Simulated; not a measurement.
# GeCdLi2, PBE with spin-orbit coupling: a self-consistent calculation at fixed positions

Program: an electronic-structure code (development build), plane waves with its own PAW datasets. The cell is a known structure type with other elements put in, then strained and with its atoms displaced. It was generated, and needn't be a real material.

## Input

Lengths are in Å, energies in eV and positions fractional. Keys for the starting density, mixing and convergence are left out.

```yaml
crystal:
  lattice:
    - [-0.129153, 3.200678, 3.344391]
    - [3.199266, -0.030663, 3.2459]
    - [3.19318, 3.096102, -0.024577]
  atoms:
    - { symbol: Ge, position: [0.510149, 0.47857, 0.490761] }
    - { symbol: Cd, position: [0.009616, 0.009808, 0.99585] }
    - { symbol: Li, position: [0.238422, 0.250859, 0.264193] }
    - { symbol: Li, position: [0.759489, 0.718058, 0.756702] }
kpoints:
  mp_grid: { grid: [5, 5, 5], shift: [0.0, 0.0, 0.5] }
magnetization:
  noncollinear: true
  spin_orbit: true
scf:
  occupations: { method: fermi_dirac }
hamiltonian:
  pseudopotentials: { kind: paw_fr }
  xc: pbe
basis:
  ecutwfc: 420
```

## Result

- Free energy: -12962.5718 eV per cell, -3240.6430 eV per atom (its zero depends on the PAW datasets)
- Energy extrapolated to zero smearing: -12962.5484 eV per cell
- Valence electrons: 40
- k-points at the start of the run: 63
- Spin: spinor wavefunctions, with every site's spin moment under 0.01 μB

Electrons near each atom are the smooth valence density's integral over a sphere (radii in Å: Ge 1.40, Cd 1.40, Li 1.40). The spheres may overlap, only waves up to 11 Å⁻¹ are summed, and the values aren't ionic charges.

| Atom | Electrons |
|---|---|
| Ge 1 | 12.74 |
| Cd 2 | 18.74 |
| Li 3 | 2.81 |
| Li 4 | 2.81 |

Long-wave Fourier components of the smooth valence density, as its integral over the cell times exp(-iG·r), in electrons:

| h k l | d, Å | Re | Im |
|---|---|---|---|
| 1 0 0 | 3.872 | 4.76 | -0.23 |
| 0 1 0 | 3.721 | 4.03 | -2.44 |
| 0 0 1 | 3.706 | 4.33 | -0.22 |
| 1 1 1 | 3.672 | 4.66 | -2.83 |
| 1 1 0 | 3.305 | 20.4 | -1.44 |
| 0 1 1 | 3.257 | 20.2 | 1.31 |
| 1 0 1 | 3.161 | 20.0 | -0.30 |
| 1 0 -1 | 2.364 | 22.4 | -1.72 |
| 1 -1 0 | 2.317 | 21.9 | -1.87 |
| 2 1 1 | 2.310 | 21.9 | -1.02 |
| 1 2 1 | 2.278 | 21.4 | 0.83 |
| 0 1 -1 | 2.260 | 21.6 | 0.19 |
| 1 1 2 | 2.223 | 21.2 | 0.65 |
| 2 1 0 | 2.023 | 1.82 | -1.76 |

This state isn't known to be the ground state.
